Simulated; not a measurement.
# Ba2CaWO6, r2SCAN: a self-consistent calculation at fixed positions

Program: an electronic-structure code (development build), plane waves with its own PAW datasets. The cell is strained, with displaced atoms. It was generated, and needn't be a real material.

## Input

Lengths are in Å, energies in eV and positions fractional. Keys for the starting density, mixing and convergence are left out.

```yaml
crystal:
  lattice:
    - [0.007332, 5.997039, 0.005697]
    - [6.072025, 0.007332, 0.012284]
    - [3.030988, 2.998155, -4.224291]
  atoms:
    - { symbol: Ba, position: [0.730533, 0.277243, 0.500292] }
    - { symbol: Ba, position: [0.25287, 0.764054, 0.495807] }
    - { symbol: Ca, position: [0.991557, 0.000485, 0.012823] }
    - { symbol: W, position: [0.488459, 0.517281, 0.994924] }
    - { symbol: O, position: [0.277066, 0.256113, 0.465246] }
    - { symbol: O, position: [0.734396, 0.712397, 0.542029] }
    - { symbol: O, position: [0.283589, 0.214669, 0.989418] }
    - { symbol: O, position: [0.252551, 0.692302, 0.013259] }
    - { symbol: O, position: [0.696691, 0.741888, 0.985653] }
    - { symbol: O, position: [0.774568, 0.257586, 0.968343] }
kpoints:
  mp_grid: { grid: [4, 4, 4], shift: [0.0, 0.0, 0.0] }
magnetization:
  spin_polarized: false
scf:
  occupations: { method: tetrahedron }
  lower_state_search: "off"
hamiltonian:
  pseudopotentials: { kind: paw }
  xc: r2scan
basis:
  ecutwfc: 500
```

## Result

- Free energy: -27572.7379 eV per cell, -2757.2738 eV per atom (its zero depends on the PAW datasets)
- Valence electrons: 80
- k-points at the start of the run: 36
- Spin: not polarised

Electrons near each atom are the smooth valence density's integral over a sphere (radii in Å: Ba 1.40, Ca 1.40, W 1.40, O 0.95). The spheres may overlap, only waves up to 11 Å⁻¹ are summed, and the values aren't ionic charges.

| Atom | Electrons |
|---|---|
| Ba 1 | 7.35 |
| Ba 2 | 7.33 |
| Ca 3 | 8.99 |
| W 4 | 13.36 |
| O 5 | 5.70 |
| O 6 | 5.75 |
| O 7 | 5.69 |
| O 8 | 5.85 |
| O 9 | 5.79 |
| O 10 | 5.67 |

Long-wave Fourier components of the smooth valence density, as the integral over the cell of the density times exp(-iG·r), in electrons:

| h k l | d, Å | Re | Im |
|---|---|---|---|
| 0 1 0 | 4.944 | -5.89 | 0.44 |
| 0 1 1 | 4.925 | -2.92 | -0.26 |
| 1 0 0 | 4.898 | -7.20 | -0.53 |
| 1 0 1 | 4.889 | -6.94 | -1.51 |
| 1 1 1 | 4.272 | 16.8 | -0.63 |
| 1 -1 0 | 4.262 | 16.0 | 0.46 |
| 0 0 1 | 4.233 | 16.5 | 1.29 |
| 0 2 1 | 3.036 | 11.8 | -8.35 |
| 1 1 0 | 3.013 | 10.9 | -2.25 |
| 1 -1 1 | 3.006 | 10.4 | 5.73 |
| 1 -1 -1 | 3.001 | 10.3 | 5.38 |
| 1 1 2 | 3.001 | 11.2 | -2.38 |
| 2 0 1 | 2.998 | 11.8 | 0.81 |
| 1 2 1 | 2.586 | -3.89 | 0.02 |

This state isn't known to be the ground state.
